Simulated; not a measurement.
# NZnLi, r2SCAN: a self-consistent calculation at fixed positions

Program: an electronic-structure code (development build), plane waves with its own PAW datasets. The cell matches entry 1528616 of the Crystallography Open Database, at 1.002 times its volume per atom.

## Input

Lengths are in Å, energies in eV and positions fractional. Keys for the starting density, mixing and convergence are left out.

```yaml
crystal:
  lattice:
    - [0.0, 2.44041, 2.44041]
    - [2.44041, 0.0, 2.44041]
    - [2.44041, 2.44041, 0.0]
  atoms:
    - { symbol: "N", position: [0.0, 0.0, 0.0] }
    - { symbol: Zn, position: [0.75, 0.75, 0.75] }
    - { symbol: Li, position: [0.25, 0.25, 0.25] }
kpoints:
  mp_grid: { grid: [6, 6, 6], shift: [0.0, 0.0, 0.0] }
magnetization:
  spin_polarized: false
scf:
  occupations: { method: fermi_dirac, width: 0.0358 }
  lower_state_search: "off"
hamiltonian:
  pseudopotentials: { kind: paw }
  xc: r2scan
basis:
  ecutwfc: 500
```

## Result

- Free energy: -3916.7782 eV per cell, -1305.5927 eV per atom (its zero depends on the PAW datasets)
- Energy extrapolated to zero smearing: -3916.7782 eV per cell
- Valence electrons: 20
- k-points at the start of the run: 16
- Spin: not polarised

Electrons near each atom are the smooth valence density's integral over a sphere (radii in Å: N 1.02, Zn 1.40, Li 1.40). The spheres may overlap, only waves up to 11 Å⁻¹ are summed, and the values aren't ionic charges.

| Atom | Electrons |
|---|---|
| N 1 | 4.86 |
| Zn 2 | 11.68 |
| Li 3 | 3.76 |

Long-wave Fourier components of the smooth valence density, as its integral over the cell times exp(-iG·r), in electrons:

| h k l | d, Å | Re | Im |
|---|---|---|---|
| 0 0 1 | 2.818 | 3.33 | 6.33 |
| 0 1 0 | 2.818 | 3.33 | 6.33 |
| 1 0 0 | 2.818 | 3.33 | 6.33 |
| 1 1 1 | 2.818 | 3.33 | -6.33 |
| 0 1 1 | 2.440 | -6.35 | 0.00 |
| 1 0 1 | 2.440 | -6.35 | 0.00 |
| 1 1 0 | 2.440 | -6.35 | 0.00 |
| 0 1 -1 | 1.726 | 8.46 | 0.00 |
| 1 0 -1 | 1.726 | 8.46 | 0.00 |
| 1 1 2 | 1.726 | 8.46 | 0.00 |
| 1 2 1 | 1.726 | 8.46 | 0.00 |
| 1 -1 0 | 1.726 | 8.46 | 0.00 |
| 2 1 1 | 1.726 | 8.46 | 0.00 |
| 0 1 2 | 1.472 | 0.90 | -3.58 |

This state isn't known to be the ground state.
